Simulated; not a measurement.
# Pb2Pt4O8, r2SCAN: a self-consistent calculation at fixed positions

Program: an electronic-structure code (development build), plane waves with its own PAW datasets. The cell is a known structure type with other elements put in, at an estimated volume, with no exact symmetry. It was generated, and needn't be a real material.

## Input

Lengths are in Å, energies in eV and positions fractional. Keys for the starting density, mixing and convergence are left out.

```yaml
crystal:
  lattice:
    - [6.11581271, -0.00650548, -0.00029588]
    - [-2.84217487, 6.05047096, 0.00147843]
    - [-1.7873551, -1.61563426, 5.03289982]
  atoms:
    - { symbol: Pb, position: [0.767664, 0.856088, 0.136614] }
    - { symbol: Pb, position: [0.229943, 0.129207, 0.850236] }
    - { symbol: Pt, position: [0.028149, 0.526457, 0.467008] }
    - { symbol: Pt, position: [0.507746, 0.998657, 0.495609] }
    - { symbol: Pt, position: [0.940625, 0.477204, 0.948837] }
    - { symbol: Pt, position: [0.503013, 0.489354, 0.543359] }
    - { symbol: O, position: [0.630287, 0.307997, 0.369379] }
    - { symbol: O, position: [0.415193, 0.710024, 0.690751] }
    - { symbol: O, position: [0.355691, 0.506242, 0.121875] }
    - { symbol: O, position: [0.672586, 0.487656, 0.883394] }
    - { symbol: O, position: [0.169342, 0.870988, 0.176207] }
    - { symbol: O, position: [0.808285, 0.158809, 0.86728] }
    - { symbol: O, position: [0.152046, 0.287604, 0.478637] }
    - { symbol: O, position: [0.854013, 0.707611, 0.512036] }
kpoints:
  mp_grid: { grid: [4, 3, 4], shift: [0.0, 0.0, 0.5] }
magnetization:
  spin_polarized: false
scf:
  occupations: { method: fermi_dirac }
  lower_state_search: "off"
hamiltonian:
  pseudopotentials: { kind: paw }
  xc: r2scan
basis:
  ecutwfc: 500
```

## Result

- Free energy: -78521.5966 eV per cell, -5608.6855 eV per atom (its zero depends on the PAW datasets)
- Energy extrapolated to zero smearing: -78521.5230 eV per cell
- Valence electrons: 148
- k-points at the start of the run: 24
- Spin: not polarised

Electrons near each atom are the smooth valence density's integral over a sphere (radii in Å: Pb 1.40, Pt 1.40, O 0.95). The spheres may overlap, only waves up to 11 Å⁻¹ are summed, and the values aren't ionic charges.

| Atom | Electrons |
|---|---|
| Pb 1 | 11.88 |
| Pb 2 | 11.80 |
| Pt 3 | 17.33 |
| Pt 4 | 17.01 |
| Pt 5 | 18.18 |
| Pt 6 | 17.85 |
| O 7 | 5.67 |
| O 8 | 5.73 |
| O 9 | 5.56 |
| O 10 | 6.23 |
| O 11 | 5.63 |
| O 12 | 5.73 |
| O 13 | 5.77 |
| O 14 | 5.70 |

Long-wave Fourier components of the smooth valence density, as the integral over the cell of the density times exp(-iG·r), in electrons:

| h k l | d, Å | Re | Im |
|---|---|---|---|
| 0 1 0 | 5.758 | -25.7 | -0.51 |
| 1 -1 0 | 5.314 | -8.00 | -5.58 |
| 0 0 1 | 5.033 | -18.4 | 5.26 |
| 1 0 0 | 5.030 | -1.85 | 5.54 |
| 1 0 -1 | 4.657 | 19.8 | 11.1 |
| 0 1 -1 | 4.539 | -3.00 | 3.08 |
| 1 -1 -1 | 3.981 | 6.45 | -2.01 |
| 1 -1 1 | 3.397 | 7.36 | 0.18 |
| 1 1 -1 | 3.344 | -10.7 | -12.3 |
| 0 1 1 | 3.320 | 15.3 | -6.65 |
| 1 -2 0 | 3.303 | 3.55 | 2.25 |
| 1 1 0 | 3.102 | -17.5 | -3.25 |
| 1 0 1 | 2.990 | 19.9 | 2.17 |
| 2 -1 -1 | 2.955 | -27.9 | -5.21 |

This state isn't known to be the ground state.
